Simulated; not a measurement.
# Pd10As2, PBE: a self-consistent calculation at fixed positions

Program: an electronic-structure code (development build), plane waves with its own PAW datasets. The cell matches entry 1541209 of the Crystallography Open Database, at 1.025 times its volume per atom.

## Input

Lengths are in Å, energies in eV and positions fractional. Keys for the starting density, mixing and convergence are left out.

```yaml
crystal:
  lattice:
    - [2.78273892, 3.9013798, 0.0]
    - [2.78273892, -3.9013798, 0.0]
    - [1.32750762, 0.0, -8.39105681]
  atoms:
    - { symbol: Pd, position: [0.769, 0.231, 0.5], spin: 1.0 }
    - { symbol: As, position: [0.751, 0.793, 0.715], spin: 0.0 }
    - { symbol: As, position: [0.207, 0.249, 0.285], spin: 0.0 }
    - { symbol: Pd, position: [0.251, 0.265, 0.993], spin: 1.0 }
    - { symbol: Pd, position: [0.735, 0.749, 0.007], spin: 1.0 }
    - { symbol: Pd, position: [0.133, 0.867, 0.5], spin: 1.0 }
    - { symbol: Pd, position: [0.784, 0.284, 0.824], spin: 1.0 }
    - { symbol: Pd, position: [0.716, 0.216, 0.176], spin: 1.0 }
    - { symbol: Pd, position: [0.271, 0.809, 0.826], spin: 1.0 }
    - { symbol: Pd, position: [0.191, 0.729, 0.174], spin: 1.0 }
    - { symbol: Pd, position: [0.315, 0.397, 0.647], spin: 1.0 }
    - { symbol: Pd, position: [0.603, 0.685, 0.353], spin: 1.0 }
kpoints:
  mp_grid: { grid: [4, 4, 2], shift: [0.5, 0.5, 0.5] }
magnetization:
  spin_polarized: true
scf:
  occupations: { method: fermi_dirac }
hamiltonian:
  pseudopotentials: { kind: paw }
  xc: pbe
basis:
  ecutwfc: 420
```

## Result

- Free energy: -79443.5881 eV per cell, -6620.2990 eV per atom (its zero depends on the PAW datasets)
- Energy extrapolated to zero smearing: -79443.4607 eV per cell
- Valence electrons: 210
- k-points at the start of the run: 10
- Spin: collinear, with every site's spin moment under 0.01 μB

Electrons near each atom are the smooth valence density's integral over a sphere (radii in Å: Pd 1.40, As 1.40). The spheres may overlap, only waves up to 11 Å⁻¹ are summed, and the values aren't ionic charges.

| Atom | Electrons |
|---|---|
| Pd 1 | 17.30 |
| As 2 | 14.44 |
| As 3 | 14.44 |
| Pd 4 | 17.39 |
| Pd 5 | 17.39 |
| Pd 6 | 17.43 |
| Pd 7 | 17.40 |
| Pd 8 | 17.40 |
| Pd 9 | 17.41 |
| Pd 10 | 17.41 |
| Pd 11 | 17.36 |
| Pd 12 | 17.36 |

Long-wave Fourier components of the smooth valence density, as the integral over the cell of the density times exp(-iG·r), in electrons:

| h k l | d, Å | Re | Im |
|---|---|---|---|
| 0 0 1 | 8.391 | 4.17 | 0.00 |
| 0 1 0 | 4.494 | -0.73 | 0.09 |
| 1 0 0 | 4.494 | -0.73 | -0.09 |
| 0 0 2 | 4.196 | -5.88 | 0.00 |
| 0 1 1 | 4.191 | -5.07 | 0.42 |
| 1 0 1 | 4.191 | -5.07 | -0.42 |
| 1 -1 0 | 3.901 | 4.55 | 5.08 |
| 0 1 -1 | 3.766 | 1.90 | 1.77 |
| 1 0 -1 | 3.766 | 1.90 | -1.77 |
| 1 -1 1 | 3.538 | -1.73 | 0.34 |
| 1 -1 -1 | 3.538 | -1.73 | 0.34 |
| 0 1 2 | 3.283 | 1.80 | 1.21 |
| 1 0 2 | 3.283 | 1.80 | -1.21 |
| 0 1 -2 | 2.888 | 13.5 | -6.70 |

This state isn't known to be the ground state.
